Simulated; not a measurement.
# S4Li2Nb2, r2SCAN with spin-orbit coupling: a self-consistent calculation at fixed positions

Program: an electronic-structure code (development build), plane waves with its own PAW datasets. The cell is strained, with displaced atoms. It was generated, and needn't be a real material.

## Input

Lengths are in Å, energies in eV and positions fractional. Keys for the starting density, mixing and convergence are left out.

```yaml
crystal:
  lattice:
    - [1.559998, 3.059807, -0.011881]
    - [-1.771073, 3.181671, 0.039397]
    - [-0.198585, 0.061523, 12.953881]
  atoms:
    - { symbol: S, position: [0.403081, 0.303231, 0.120599] }
    - { symbol: S, position: [0.640273, 0.644235, 0.623057] }
    - { symbol: S, position: [0.300066, 0.377451, 0.366221] }
    - { symbol: S, position: [0.738961, 0.650877, 0.869686] }
    - { symbol: Li, position: [0.966806, 0.00012, 0.028549] }
    - { symbol: Li, position: [0.009179, 0.00241, 0.514032] }
    - { symbol: Nb, position: [0.984479, 0.046244, 0.258573], spin: 1, spin_axis: [-0.01533, 0.00475, 0.99987] }
    - { symbol: Nb, position: [0.068607, 0.895509, 0.737835], spin: 1, spin_axis: [-0.01533, 0.00475, 0.99987] }
kpoints:
  mp_grid: { grid: [6, 6, 2], shift: [0.5, 0.0, 0.5] }
magnetization:
  noncollinear: true
  spin_orbit: true
scf:
  occupations: { method: fermi_dirac }
hamiltonian:
  pseudopotentials: { kind: paw_fr }
  xc: r2scan
basis:
  ecutwfc: 500
```

## Result

- Free energy: -13158.3960 eV per cell, -1644.7995 eV per atom (its zero depends on the PAW datasets)
- Energy extrapolated to zero smearing: -13158.3868 eV per cell
- Valence electrons: 56
- k-points at the start of the run: 72
- Spin: spinor wavefunctions, with every site's spin moment under 0.01 μB

Electrons near each atom are the smooth valence density's integral over a sphere (radii in Å: S 1.32, Li 1.40, Nb 1.40). The spheres may overlap, only waves up to 11 Å⁻¹ are summed, and the values aren't ionic charges.

| Atom | Electrons |
|---|---|
| S 1 | 5.52 |
| S 2 | 5.68 |
| S 3 | 5.60 |
| S 4 | 5.39 |
| Li 5 | 3.17 |
| Li 6 | 2.90 |
| Nb 7 | 11.36 |
| Nb 8 | 11.39 |

Long-wave Fourier components of the smooth valence density, as the integral over the cell of the density times exp(-iG·r), in electrons:

| h k l | d, Å | Re | Im |
|---|---|---|---|
| 0 0 1 | 12.949 | -1.48 | -0.28 |
| 0 0 2 | 6.474 | -17.4 | -1.88 |
| 0 0 3 | 4.316 | 3.61 | -0.34 |
| 0 0 4 | 3.237 | 5.38 | -2.92 |
| 1 1 0 | 3.115 | 12.7 | 1.20 |
| 1 1 1 | 3.034 | 2.28 | 0.73 |
| 1 1 -1 | 3.023 | -5.63 | 2.27 |
| 0 1 0 | 3.022 | 9.56 | 2.05 |
| 0 1 1 | 2.963 | -12.0 | -2.34 |
| 0 1 -1 | 2.923 | 11.7 | 0.69 |
| 1 0 0 | 2.851 | 11.1 | -1.14 |
| 1 1 2 | 2.815 | -8.74 | -3.00 |
| 1 1 -2 | 2.799 | -8.24 | 2.88 |
| 1 0 -1 | 2.797 | 1.33 | 1.49 |

This state isn't known to be the ground state.
